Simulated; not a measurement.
# CsAgF3, r2SCAN: a self-consistent calculation at fixed positions

Program: an electronic-structure code (development build), plane waves with its own PAW datasets. The cell is a known structure type with other elements put in, at an estimated volume. It was generated, and needn't be a real material.

## Input

Lengths are in Å, energies in eV and positions fractional. Keys for the starting density, mixing and convergence are left out.

```yaml
crystal:
  lattice:
    - [4.454473, 0.0, 0.0]
    - [0.0, 4.454473, 0.0]
    - [0.0, 0.0, 4.454473]
  atoms:
    - { symbol: Cs, position: [0.0, 0.0, 0.0] }
    - { symbol: Ag, position: [0.5, 0.5, 0.5] }
    - { symbol: F, position: [0.0, 0.5, 0.5] }
    - { symbol: F, position: [0.5, 0.0, 0.5] }
    - { symbol: F, position: [0.5, 0.5, 0.0] }
kpoints:
  mp_grid: { grid: [4, 4, 4], shift: [0.0, 0.0, 0.0] }
magnetization:
  spin_polarized: false
scf:
  occupations: { method: fermi_dirac, width: 0.0338 }
  lower_state_search: "off"
hamiltonian:
  pseudopotentials: { kind: paw }
  xc: r2scan
basis:
  ecutwfc: 500
```

## Result

- Free energy: -15720.7860 eV per cell, -3144.1572 eV per atom (its zero depends on the PAW datasets)
- Energy extrapolated to zero smearing: -15720.7823 eV per cell
- Valence electrons: 49
- k-points at the start of the run: 10
- Spin: not polarised

Electrons near each atom are the smooth valence density's integral over a sphere (radii in Å: Cs 1.40, Ag 1.40, F 0.96). The spheres may overlap, only waves up to 11 Å⁻¹ are summed, and the values aren't ionic charges.

| Atom | Electrons |
|---|---|
| Cs 1 | 6.71 |
| Ag 2 | 17.83 |
| F 3 | 6.68 |
| F 4 | 6.68 |
| F 5 | 6.68 |

Long-wave Fourier components of the smooth valence density, as the integral over the cell of the density times exp(-iG·r), in electrons:

| h k l | d, Å | Re | Im |
|---|---|---|---|
| 0 0 1 | 4.455 | -16.4 | 0.00 |
| 0 1 0 | 4.455 | -16.4 | 0.00 |
| 1 0 0 | 4.455 | -16.4 | 0.00 |
| 0 1 1 | 3.150 | 10.6 | 0.00 |
| 0 1 -1 | 3.150 | 10.6 | 0.00 |
| 1 0 1 | 3.150 | 10.6 | 0.00 |
| 1 0 -1 | 3.150 | 10.6 | 0.00 |
| 1 1 0 | 3.150 | 10.6 | 0.00 |
| 1 -1 0 | 3.150 | 10.6 | 0.00 |
| 1 1 1 | 2.572 | 5.91 | 0.00 |
| 1 1 -1 | 2.572 | 5.91 | 0.00 |
| 1 -1 1 | 2.572 | 5.91 | 0.00 |
| 1 -1 -1 | 2.572 | 5.91 | 0.00 |
| 0 0 2 | 2.227 | 24.1 | 0.00 |

This state isn't known to be the ground state.
